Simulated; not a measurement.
# H2Sn6, PBEsol: a self-consistent calculation at fixed positions

Program: an electronic-structure code (development build), plane waves with its own PAW datasets. The cell is a known structure type with other elements put in, at an estimated volume. It was generated, and needn't be a real material.

## Input

Lengths are in Å, energies in eV and positions fractional. Keys for the starting density, mixing and convergence are left out.

```yaml
crystal:
  lattice:
    - [4.931159, 0.0, 0.0]
    - [-2.465579, 4.270512, 0.0]
    - [0.0, 0.0, 8.742784]
  atoms:
    - { symbol: H, position: [0.3333, 0.6667, 0.25] }
    - { symbol: H, position: [0.6666, 0.3333, 0.75] }
    - { symbol: Sn, position: [0.0, 0.0, 0.25] }
    - { symbol: Sn, position: [0.0, 0.0, 0.75] }
    - { symbol: Sn, position: [0.3333, 0.6667, 0.5833] }
    - { symbol: Sn, position: [0.6666, 0.3333, 0.0833] }
    - { symbol: Sn, position: [0.3333, 0.6667, 0.9167] }
    - { symbol: Sn, position: [0.6667, 0.3334, 0.4167] }
kpoints:
  mp_grid: { grid: [4, 4, 2], shift: [0.0, 0.0, 0.0] }
magnetization:
  spin_polarized: false
scf:
  occupations: { method: fermi_dirac, width: 0.0577 }
  lower_state_search: "off"
hamiltonian:
  pseudopotentials: { kind: paw }
  xc: pbesol
basis:
  ecutwfc: 420
```

## Result

- Free energy: -35726.6870 eV per cell, -4465.8359 eV per atom (its zero depends on the PAW datasets)
- Energy extrapolated to zero smearing: -35726.6592 eV per cell
- Valence electrons: 86
- k-points at the start of the run: 20
- Spin: not polarised

Electrons near each atom are the smooth valence density's integral over a sphere (radii in Å: H 0.66, Sn 1.40). The spheres may overlap, only waves up to 11 Å⁻¹ are summed, and the values aren't ionic charges.

| Atom | Electrons |
|---|---|
| H 1 | 0.50 |
| H 2 | 0.50 |
| Sn 3 | 12.07 |
| Sn 4 | 12.07 |
| Sn 5 | 12.15 |
| Sn 6 | 12.15 |
| Sn 7 | 12.15 |
| Sn 8 | 12.15 |

Long-wave Fourier components of the smooth valence density, as its integral over the cell times exp(-iG·r), in electrons:

| h k l | d, Å | Re | Im |
|---|---|---|---|
| 0 0 2 | 4.371 | -1.63 | 0.00 |
| 0 1 0 | 4.271 | -0.87 | 0.00 |
| 1 0 0 | 4.271 | -0.87 | 0.00 |
| 1 -1 0 | 4.271 | -0.87 | -0.01 |
| 0 1 1 | 3.837 | -15.4 | 0.00 |
| 0 1 -1 | 3.837 | 15.4 | -0.01 |
| 1 0 1 | 3.837 | 15.4 | 0.00 |
| 1 0 -1 | 3.837 | -15.4 | 0.00 |
| 1 -1 1 | 3.837 | -15.4 | 0.00 |
| 1 -1 -1 | 3.837 | 15.4 | 0.00 |
| 0 1 2 | 3.055 | -23.9 | 0.00 |
| 0 1 -2 | 3.055 | -23.9 | 0.01 |
| 1 0 2 | 3.055 | -23.9 | 0.00 |
| 1 0 -2 | 3.055 | -23.9 | 0.00 |

This state isn't known to be the ground state.
